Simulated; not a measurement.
# H2Cr, PBE with spin-orbit coupling: a self-consistent calculation at fixed positions

Program: an electronic-structure code (development build), plane waves with its own PAW datasets. The cell matches entry 4124683 of the Crystallography Open Database, at 1.013 times its volume per atom.

## Input

Lengths are in Å, energies in eV and positions fractional. Keys for the starting density, mixing and convergence are left out.

```yaml
crystal:
  lattice:
    - [0.0, 1.938317, 1.938317]
    - [1.938317, 0.0, 1.938317]
    - [1.938317, 1.938317, 0.0]
  atoms:
    - { symbol: H, position: [0.25, 0.25, 0.25] }
    - { symbol: H, position: [0.75, 0.75, 0.75] }
    - { symbol: Cr, position: [0.0, 0.0, 0.0], spin: 3, spin_axis: [0.70711, 0.70711, 0.0] }
kpoints:
  mp_grid: { grid: [8, 8, 8], shift: [0.0, 0.0, 0.0] }
magnetization:
  noncollinear: true
  spin_orbit: true
scf:
  occupations: { method: fermi_dirac }
hamiltonian:
  pseudopotentials: { kind: paw_fr }
  xc: pbe
basis:
  ecutwfc: 420
```

## Result

- Free energy: -3409.1393 eV per cell, -1136.3798 eV per atom (its zero depends on the PAW datasets)
- Energy extrapolated to zero smearing: -3409.1178 eV per cell
- Valence electrons: 16
- k-points at the start of the run: 95
- Spin: spinor wavefunctions, with every site's spin moment under 0.01 μB

Electrons near each atom are the smooth valence density's integral over a sphere (radii in Å: H 0.66, Cr 1.40). The spheres may overlap, only waves up to 11 Å⁻¹ are summed, and the values aren't ionic charges.

| Atom | Electrons |
|---|---|
| H 1 | 0.86 |
| H 2 | 0.86 |
| Cr 3 | 14.65 |

Long-wave Fourier components of the smooth valence density, as its integral over the cell times exp(-iG·r), in electrons:

| h k l | d, Å | Re | Im |
|---|---|---|---|
| 0 1 0 | 2.238 | 7.41 | 0.00 |
| 1 0 0 | 2.238 | 7.41 | 0.00 |
| 1 1 1 | 2.238 | 7.41 | 0.00 |
| 0 0 1 | 2.238 | 7.41 | 0.00 |
| 0 1 1 | 1.938 | 5.51 | 0.00 |
| 1 0 1 | 1.938 | 5.51 | 0.00 |
| 1 1 0 | 1.938 | 5.51 | 0.00 |
| 1 1 2 | 1.371 | 4.26 | 0.00 |
| 1 -1 0 | 1.371 | 4.26 | 0.00 |
| 0 1 -1 | 1.371 | 4.26 | 0.00 |
| 1 0 -1 | 1.371 | 4.26 | 0.00 |
| 1 2 1 | 1.371 | 4.26 | 0.00 |
| 2 1 1 | 1.371 | 4.26 | 0.00 |
| 0 2 1 | 1.169 | 2.64 | 0.00 |

This state isn't known to be the ground state.
